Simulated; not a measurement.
# Os2As4, PBEsol: a self-consistent calculation at fixed positions

Program: an electronic-structure code (development build), plane waves with its own PAW datasets. The cell is disordered. It was generated, and needn't be a real material.

## Input

Lengths are in Å, energies in eV and positions fractional. Keys for the starting density, mixing and convergence are left out.

```yaml
crystal:
  lattice:
    - [4.892533, -0.418589, -0.179523]
    - [0.134266, 5.37553, -0.790374]
    - [0.446312, -0.257356, 4.062363]
  atoms:
    - { symbol: Os, position: [0.642546, 0.44883, 0.30423] }
    - { symbol: Os, position: [0.89352, 0.093103, 0.57424] }
    - { symbol: As, position: [0.384122, 0.226152, 0.773357] }
    - { symbol: As, position: [0.598283, 0.915462, 0.049848] }
    - { symbol: As, position: [0.950954, 0.591924, 0.814565] }
    - { symbol: As, position: [0.206104, 0.710867, 0.323746] }
kpoints:
  mp_grid: { grid: [4, 4, 5], shift: [0.5, 0.5, 0.0] }
magnetization:
  spin_polarized: false
scf:
  occupations: { method: cold, width: 0.2729 }
  lower_state_search: "off"
hamiltonian:
  pseudopotentials: { kind: paw }
  xc: pbesol
basis:
  ecutwfc: 420
```

## Result

- Free energy: -41749.8941 eV per cell, -6958.3157 eV per atom (its zero depends on the PAW datasets)
- Energy extrapolated to zero smearing: -41749.8993 eV per cell
- Valence electrons: 92
- k-points at the start of the run: 40
- Spin: not polarised

Electrons near each atom are the smooth valence density's integral over a sphere (radii in Å: Os 1.40, As 1.40). The spheres may overlap, only waves up to 11 Å⁻¹ are summed, and the values aren't ionic charges.

| Atom | Electrons |
|---|---|
| Os 1 | 14.77 |
| Os 2 | 14.75 |
| As 3 | 14.15 |
| As 4 | 14.21 |
| As 5 | 14.32 |
| As 6 | 14.24 |

Long-wave Fourier components of the smooth valence density, as the integral over the cell of the density times exp(-iG·r), in electrons:

| h k l | d, Å | Re | Im |
|---|---|---|---|
| 0 1 0 | 5.317 | -2.43 | 1.84 |
| 1 0 0 | 4.895 | -2.21 | 8.49 |
| 0 0 1 | 4.000 | -1.87 | 2.55 |
| 1 -1 0 | 3.674 | -9.60 | -8.04 |
| 0 1 -1 | 3.557 | -13.6 | 1.65 |
| 1 1 0 | 3.532 | -1.16 | 11.6 |
| 1 0 1 | 3.206 | -10.1 | 13.1 |
| 1 -1 1 | 3.005 | 1.32 | 7.71 |
| 1 0 -1 | 2.999 | -11.8 | -7.32 |
| 0 1 1 | 2.927 | 16.6 | 11.1 |
| 1 1 -1 | 2.765 | -18.6 | 24.2 |
| 0 2 0 | 2.658 | 0.73 | -9.95 |
| 1 1 1 | 2.544 | -32.6 | -20.0 |
| 1 -1 -1 | 2.482 | -9.99 | -7.10 |

This state isn't known to be the ground state.
